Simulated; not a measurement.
# S2F2Nd2, PBE: a self-consistent calculation at fixed positions

Program: an electronic-structure code (development build), plane waves with its own PAW datasets. The cell is disordered. It was generated, and needn't be a real material.

## Input

Lengths are in Å, energies in eV and positions fractional. Keys for the starting density, mixing and convergence are left out.

```yaml
crystal:
  lattice:
    - [3.214859, -0.186958, -0.903341]
    - [-0.548103, 6.227401, 0.677877]
    - [0.746681, -0.026218, 5.276327]
  atoms:
    - { symbol: S, position: [0.077935, 0.041683, 0.066544] }
    - { symbol: S, position: [0.298445, 0.772304, 0.901361] }
    - { symbol: F, position: [0.430015, 0.504197, 0.695596] }
    - { symbol: F, position: [0.289284, 0.291536, 0.252433] }
    - { symbol: Nd, position: [0.813588, 0.060891, 0.546517] }
    - { symbol: Nd, position: [0.896382, 0.587251, 0.323076] }
kpoints:
  mp_grid: { grid: [6, 3, 4], shift: [0.0, 0.0, 0.0] }
magnetization:
  spin_polarized: false
scf:
  occupations: { method: fermi_dirac }
  lower_state_search: "off"
hamiltonian:
  pseudopotentials: { kind: paw }
  xc: pbe
basis:
  ecutwfc: 420
```

## Result

- Free energy: -18083.2391 eV per cell, -3013.8732 eV per atom (its zero depends on the PAW datasets)
- Energy extrapolated to zero smearing: -18082.6899 eV per cell
- Valence electrons: 54
- k-points at the start of the run: 38
- Spin: not polarised

Electrons near each atom are the smooth valence density's integral over a sphere (radii in Å: S 1.32, F 0.96, Nd 1.40). The spheres may overlap, only waves up to 11 Å⁻¹ are summed, and the values aren't ionic charges.

| Atom | Electrons |
|---|---|
| S 1 | 5.52 |
| S 2 | 5.37 |
| F 3 | 6.66 |
| F 4 | 6.75 |
| Nd 5 | 11.66 |
| Nd 6 | 11.60 |

Long-wave Fourier components of the smooth valence density, as the integral over the cell of the density times exp(-iG·r), in electrons:

| h k l | d, Å | Re | Im |
|---|---|---|---|
| 0 1 0 | 6.184 | -1.94 | -0.79 |
| 0 0 1 | 5.269 | -9.04 | -5.89 |
| 0 1 1 | 4.155 | -2.10 | 7.21 |
| 0 1 -1 | 3.881 | 4.74 | -0.32 |
| 1 0 0 | 3.273 | 3.81 | -1.05 |
| 1 -1 0 | 3.103 | 8.09 | 2.84 |
| 0 2 0 | 3.092 | 8.69 | -8.94 |
| 1 0 -1 | 2.943 | -1.29 | -1.08 |
| 1 -1 -1 | 2.866 | 8.93 | -3.30 |
| 0 2 1 | 2.751 | -8.48 | 11.8 |
| 1 1 0 | 2.720 | 2.04 | 5.82 |
| 1 0 1 | 2.643 | -1.93 | -15.4 |
| 0 0 2 | 2.635 | -5.70 | -1.08 |
| 0 2 -1 | 2.590 | -5.24 | -0.99 |

This state isn't known to be the ground state. Spin polarisation was switched off, and a magnetic state may lie much lower.
